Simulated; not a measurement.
# ThPb3, a composed functional: a self-consistent calculation at fixed positions

Program: an electronic-structure code (development build), plane waves with its own PAW datasets. The cell is strained, with displaced atoms. It was generated, and needn't be a real material.

## Input

Lengths are in Å, energies in eV and positions fractional. Keys for the starting density, mixing and convergence are left out.

```yaml
crystal:
  lattice:
    - [4.804396, 0.076848, 0.236538]
    - [0.076848, 4.767438, -0.174338]
    - [0.236538, -0.174338, 4.878753]
  atoms:
    - { symbol: Th, position: [0.026381, 0.992143, 0.990401] }
    - { symbol: Pb, position: [0.010044, 0.510721, 0.481676] }
    - { symbol: Pb, position: [0.502, 0.992802, 0.499671] }
    - { symbol: Pb, position: [0.512033, 0.516446, 0.999153] }
kpoints:
  mp_grid: { grid: [4, 4, 4], shift: [0.5, 0.5, 0.5] }
magnetization:
  spin_polarized: false
scf:
  occupations: { method: fermi_dirac }
  lower_state_search: "off"
hamiltonian:
  pseudopotentials: { kind: paw }
  xc: { exchange: r2scan, correlation: pbesol }
basis:
  ecutwfc: 500
```

## Result

- Free energy: -49067.5495 eV per cell, -12266.8874 eV per atom (its zero depends on the PAW datasets)
- Energy extrapolated to zero smearing: -49067.4922 eV per cell
- Valence electrons: 54
- k-points at the start of the run: 32
- Spin: not polarised

Electrons near each atom are the smooth valence density's integral over a sphere (radii in Å: Th 1.40, Pb 1.40). The spheres may overlap, only waves up to 11 Å⁻¹ are summed, and the values aren't ionic charges.

| Atom | Electrons |
|---|---|
| Th 1 | 8.54 |
| Pb 2 | 12.15 |
| Pb 3 | 12.16 |
| Pb 4 | 12.16 |

Long-wave Fourier components of the smooth valence density, as its integral over the cell times exp(-iG·r), in electrons:

| h k l | d, Å | Re | Im |
|---|---|---|---|
| 0 0 1 | 4.851 | -3.25 | -0.75 |
| 1 0 0 | 4.785 | -3.43 | -0.95 |
| 0 1 0 | 4.756 | -3.28 | 2.66 |
| 1 0 1 | 3.589 | -3.69 | -0.49 |
| 0 1 -1 | 3.530 | -3.81 | -1.05 |
| 1 1 0 | 3.438 | -3.85 | -1.24 |
| 1 -1 0 | 3.312 | -3.96 | -0.32 |
| 0 1 1 | 3.276 | -3.88 | 1.30 |
| 1 0 -1 | 3.249 | -3.88 | 1.02 |
| 1 -1 1 | 2.903 | 25.2 | 0.14 |
| 1 1 1 | 2.828 | 24.3 | -1.27 |
| 1 1 -1 | 2.782 | 23.5 | -3.29 |
| 1 -1 -1 | 2.593 | 21.4 | -1.64 |
| 0 0 2 | 2.425 | 19.3 | 1.65 |

This state isn't known to be the ground state.
